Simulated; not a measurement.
# Sm2Os4, a composed functional: a self-consistent calculation at fixed positions

Program: an electronic-structure code (development build), plane waves with its own PAW datasets. The cell is a known structure type with other elements put in, then strained and with its atoms displaced. It was generated, and needn't be a real material.

## Input

Lengths are in Å, energies in eV and positions fractional. Keys for the starting density, mixing and convergence are left out.

```yaml
crystal:
  lattice:
    - [-0.043818, 3.927032, 3.83852]
    - [3.701946, 0.141288, 3.653414]
    - [3.857874, 3.897854, -0.01464]
  atoms:
    - { symbol: Sm, position: [0.0045, 0.005041, 0.99103] }
    - { symbol: Sm, position: [0.243143, 0.258945, 0.262068] }
    - { symbol: Os, position: [0.634002, 0.643256, 0.610702] }
    - { symbol: Os, position: [0.150743, 0.619963, 0.612052] }
    - { symbol: Os, position: [0.621022, 0.620201, 0.124761] }
    - { symbol: Os, position: [0.632723, 0.09725, 0.644935] }
kpoints:
  mp_grid: { grid: [4, 4, 4], shift: [0.0, 0.5, 0.0] }
magnetization:
  spin_polarized: false
scf:
  occupations: { method: gaussian, width: 0.1477 }
  lower_state_search: "off"
hamiltonian:
  pseudopotentials: { kind: paw }
  xc:
    exchange: { pbe: { weight: 1.0, kappa: 0.938, mu: 0.1775 } }
    correlation: pbe
basis:
  ecutwfc: 420
```

## Result

- Free energy: -61682.1110 eV per cell, -10280.3518 eV per atom (its zero depends on the PAW datasets)
- Energy extrapolated to zero smearing: -61681.8369 eV per cell
- Valence electrons: 96
- k-points at the start of the run: 32
- Spin: not polarised

Electrons near each atom are the smooth valence density's integral over a sphere (radii in Å: Sm 1.40, Os 1.40). The spheres may overlap, only waves up to 11 Å⁻¹ are summed, and the values aren't ionic charges.

| Atom | Electrons |
|---|---|
| Sm 1 | 13.87 |
| Sm 2 | 13.87 |
| Os 3 | 14.98 |
| Os 4 | 14.94 |
| Os 5 | 14.96 |
| Os 6 | 15.06 |

Long-wave Fourier components of the smooth valence density, as its integral over the cell times exp(-iG·r), in electrons:

| h k l | d, Å | Re | Im |
|---|---|---|---|
| 1 0 0 | 4.485 | -5.81 | 4.59 |
| 0 0 1 | 4.438 | -6.68 | 5.68 |
| 1 1 1 | 4.413 | -3.68 | -6.36 |
| 0 1 0 | 4.200 | -4.21 | 7.01 |
| 1 0 1 | 3.837 | -0.96 | 0.82 |
| 0 1 1 | 3.796 | 0.17 | 1.70 |
| 1 1 0 | 3.746 | -1.24 | -0.51 |
| 2 1 1 | 2.745 | 15.8 | 2.57 |
| 1 1 2 | 2.742 | 15.4 | -2.16 |
| 1 0 -1 | 2.741 | 15.6 | 1.53 |
| 1 -1 0 | 2.658 | 15.3 | 4.54 |
| 0 1 -1 | 2.621 | 14.9 | -5.02 |
| 1 2 1 | 2.598 | 14.7 | -0.66 |
| 2 1 2 | 2.345 | 15.4 | -15.3 |

This state isn't known to be the ground state.
